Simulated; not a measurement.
# NaRhRb2F6, PBE: a self-consistent calculation at fixed positions

Program: an electronic-structure code (development build), plane waves with its own PAW datasets. The cell matches entry 1539956 of the Crystallography Open Database, at 0.995 times its volume per atom.

## Input

Lengths are in Å, energies in eV and positions fractional. Keys for the starting density, mixing and convergence are left out.

```yaml
crystal:
  lattice:
    - [0.0, 4.238451, 4.238451]
    - [4.238451, 0.0, 4.238451]
    - [4.238451, 4.238451, 0.0]
  atoms:
    - { symbol: Na, position: [0.5, 0.5, 0.5] }
    - { symbol: Rh, position: [0.0, 0.0, 0.0] }
    - { symbol: Rb, position: [0.25, 0.25, 0.25] }
    - { symbol: Rb, position: [0.75, 0.75, 0.75] }
    - { symbol: F, position: [0.766, 0.234, 0.234] }
    - { symbol: F, position: [0.234, 0.766, 0.234] }
    - { symbol: F, position: [0.234, 0.766, 0.766] }
    - { symbol: F, position: [0.766, 0.234, 0.766] }
    - { symbol: F, position: [0.234, 0.234, 0.766] }
    - { symbol: F, position: [0.766, 0.766, 0.234] }
kpoints:
  mp_grid: { grid: [4, 4, 4], shift: [0.0, 0.0, 0.0] }
magnetization:
  spin_polarized: false
scf:
  occupations: { method: fermi_dirac }
  lower_state_search: "off"
hamiltonian:
  pseudopotentials: { kind: paw }
  xc: pbe
basis:
  ecutwfc: 420
```

## Result

- Free energy: -19281.2978 eV per cell, -1928.1298 eV per atom (its zero depends on the PAW datasets)
- Energy extrapolated to zero smearing: -19281.2978 eV per cell
- Valence electrons: 86
- k-points at the start of the run: 8
- Spin: not polarised

Electrons near each atom are the smooth valence density's integral over a sphere (radii in Å: Na 1.40, Rh 1.40, Rb 1.40, F 0.96). The spheres may overlap, only waves up to 11 Å⁻¹ are summed, and the values aren't ionic charges.

| Atom | Electrons |
|---|---|
| Na 1 | 8.45 |
| Rh 2 | 16.68 |
| Rb 3 | 7.47 |
| Rb 4 | 7.47 |
| F 5 | 6.71 |
| F 6 | 6.71 |
| F 7 | 6.71 |
| F 8 | 6.71 |
| F 9 | 6.71 |
| F 10 | 6.71 |

Long-wave Fourier components of the smooth valence density, as its integral over the cell times exp(-iG·r), in electrons:

| h k l | d, Å | Re | Im |
|---|---|---|---|
| 0 0 1 | 4.894 | 9.97 | 0.00 |
| 0 1 0 | 4.894 | 9.97 | 0.00 |
| 1 0 0 | 4.894 | 9.97 | 0.00 |
| 1 1 1 | 4.894 | 9.97 | 0.00 |
| 0 1 1 | 4.239 | 21.5 | 0.00 |
| 1 0 1 | 4.239 | 21.5 | 0.00 |
| 1 1 0 | 4.239 | 21.5 | 0.00 |
| 0 1 -1 | 2.997 | 14.9 | 0.00 |
| 1 0 -1 | 2.997 | 14.9 | 0.00 |
| 1 1 2 | 2.997 | 14.9 | 0.00 |
| 1 2 1 | 2.997 | 14.9 | 0.00 |
| 1 -1 0 | 2.997 | 14.9 | 0.00 |
| 2 1 1 | 2.997 | 14.9 | 0.00 |
| 0 1 2 | 2.556 | 1.96 | 0.00 |

This state isn't known to be the ground state.
